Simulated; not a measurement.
# Au4Se8Na4, PBE: a self-consistent calculation at fixed positions

Program: an electronic-structure code (development build), plane waves with its own PAW datasets. The cell matches entry 1510244 of the Crystallography Open Database, at 1.011 times its volume per atom.

## Input

Lengths are in Å, energies in eV and positions fractional. Keys for the starting density, mixing and convergence are left out.

```yaml
crystal:
  lattice:
    - [7.016713, 0.0, 0.0]
    - [0.0, 8.4048, 0.0]
    - [-1.772857, 0.0, 6.511712]
  atoms:
    - { symbol: Au, position: [0.2176, 0.6311, 0.0087] }
    - { symbol: Au, position: [0.7824, 0.1311, 0.4913] }
    - { symbol: Au, position: [0.7824, 0.3689, 0.9913] }
    - { symbol: Au, position: [0.2176, 0.8689, 0.5087] }
    - { symbol: Se, position: [0.4157, 0.8314, 0.2506] }
    - { symbol: Se, position: [0.5843, 0.3314, 0.2494] }
    - { symbol: Se, position: [0.5843, 0.1686, 0.7494] }
    - { symbol: Se, position: [0.4157, 0.6686, 0.7506] }
    - { symbol: Na, position: [0.275, 0.366, 0.488] }
    - { symbol: Na, position: [0.725, 0.866, 0.012] }
    - { symbol: Na, position: [0.725, 0.634, 0.512] }
    - { symbol: Na, position: [0.275, 0.134, 0.988] }
    - { symbol: Se, position: [0.9795, 0.5764, 0.2122] }
    - { symbol: Se, position: [0.0205, 0.0764, 0.2878] }
    - { symbol: Se, position: [0.0205, 0.4236, 0.7878] }
    - { symbol: Se, position: [0.9795, 0.9236, 0.7122] }
kpoints:
  mp_grid: { grid: [3, 2, 3], shift: [0.5, 0.0, 0.5] }
magnetization:
  spin_polarized: false
scf:
  occupations: { method: fermi_dirac }
  lower_state_search: "off"
hamiltonian:
  pseudopotentials: { kind: paw }
  xc: pbe
basis:
  ecutwfc: 420
```

## Result

- Free energy: -102303.7634 eV per cell, -6393.9852 eV per atom (its zero depends on the PAW datasets)
- Energy extrapolated to zero smearing: -102303.7601 eV per cell
- Valence electrons: 240
- k-points at the start of the run: 10
- Spin: not polarised

Electrons near each atom are the smooth valence density's integral over a sphere (radii in Å: Au 1.40, Se 1.40, Na 1.40). The spheres may overlap, only waves up to 11 Å⁻¹ are summed, and the values aren't ionic charges.

| Atom | Electrons |
|---|---|
| Au 1 | 17.96 |
| Au 2 | 17.96 |
| Au 3 | 17.96 |
| Au 4 | 17.96 |
| Se 5 | 15.07 |
| Se 6 | 15.07 |
| Se 7 | 15.07 |
| Se 8 | 15.07 |
| Na 9 | 8.25 |
| Na 10 | 8.25 |
| Na 11 | 8.25 |
| Na 12 | 8.25 |
| Se 13 | 15.08 |
| Se 14 | 15.08 |
| Se 15 | 15.08 |
| Se 16 | 15.08 |

Long-wave Fourier components of the smooth valence density, as the integral over the cell of the density times exp(-iG·r), in electrons:

| h k l | d, Å | Re | Im |
|---|---|---|---|
| 1 0 0 | 6.770 | 16.2 | 0.00 |
| 1 1 0 | 5.272 | 44.0 | 0.00 |
| 1 -1 0 | 5.272 | -44.0 | 0.00 |
| 0 1 1 | 5.148 | -33.8 | 0.00 |
| 0 1 -1 | 5.148 | -33.8 | 0.00 |
| 1 1 -1 | 4.582 | -7.02 | 0.00 |
| 1 -1 -1 | 4.582 | -7.02 | 0.00 |
| 0 2 0 | 4.202 | -5.11 | 0.00 |
| 1 1 1 | 3.740 | -34.7 | 0.00 |
| 1 -1 1 | 3.740 | -34.7 | 0.00 |
| 1 2 0 | 3.571 | 48.6 | 0.00 |
| 1 -2 0 | 3.571 | 48.6 | 0.00 |
| 0 2 1 | 3.531 | 2.03 | 0.00 |
| 0 2 -1 | 3.531 | -2.03 | 0.00 |

This state isn't known to be the ground state.
